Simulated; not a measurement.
# SeEu2, a composed functional: a self-consistent calculation at fixed positions

Program: an electronic-structure code (development build), plane waves with its own PAW datasets. The cell is a known structure type with other elements put in, at an estimated volume. It was generated, and needn't be a real material.

## Input

Lengths are in Å, energies in eV and positions fractional. Keys for the starting density, mixing and convergence are left out.

```yaml
crystal:
  lattice:
    - [0.0, 3.736051, 3.736051]
    - [3.736051, 0.0, 3.736051]
    - [3.736051, 3.736051, 0.0]
  atoms:
    - { symbol: Se, position: [0.0, 0.0, 0.0] }
    - { symbol: Eu, position: [0.25, 0.25, 0.25] }
    - { symbol: Eu, position: [0.75, 0.75, 0.75] }
kpoints:
  mp_grid: { grid: [4, 4, 4], shift: [0.0, 0.0, 0.0] }
magnetization:
  spin_polarized: false
scf:
  occupations: { method: fermi_dirac }
  lower_state_search: standard
hamiltonian:
  pseudopotentials: { kind: paw }
  xc: { exchange: r2scan, correlation: pbesol }
basis:
  ecutwfc: 500
```

## Result

- Free energy: -23054.8732 eV per cell, -7684.9577 eV per atom (its zero depends on the PAW datasets)
- Energy extrapolated to zero smearing: -23054.7200 eV per cell
- Valence electrons: 50
- k-points at the start of the run: 36 (the crystal's symmetry wasn't imposed)
- Spin: not polarised

Electrons near each atom are the smooth valence density's integral over a sphere (radii in Å: Se 1.40, Eu 1.40). The spheres may overlap, only waves up to 11 Å⁻¹ are summed, and the values aren't ionic charges.

| Atom | Electrons |
|---|---|
| Se 1 | 15.10 |
| Eu 2 | 14.74 |
| Eu 3 | 14.74 |

Long-wave Fourier components of the smooth valence density, as its integral over the cell times exp(-iG·r), in electrons:

| h k l | d, Å | Re | Im |
|---|---|---|---|
| 0 0 1 | 4.314 | 13.0 | 0.00 |
| 0 1 0 | 4.314 | 13.0 | 0.00 |
| 1 0 0 | 4.314 | 13.0 | 0.00 |
| 1 1 1 | 4.314 | 13.0 | 0.00 |
| 0 1 1 | 3.736 | -10.2 | 0.00 |
| 1 0 1 | 3.736 | -10.2 | 0.00 |
| 1 1 0 | 3.736 | -10.2 | 0.00 |
| 0 1 -1 | 2.642 | 27.2 | 0.00 |
| 1 0 -1 | 2.642 | 27.2 | 0.00 |
| 1 1 2 | 2.642 | 27.2 | 0.00 |
| 1 2 1 | 2.642 | 27.2 | 0.00 |
| 1 -1 0 | 2.642 | 27.2 | 0.00 |
| 2 1 1 | 2.642 | 27.2 | 0.00 |
| 0 1 2 | 2.253 | 8.61 | 0.00 |

This state isn't known to be the ground state.
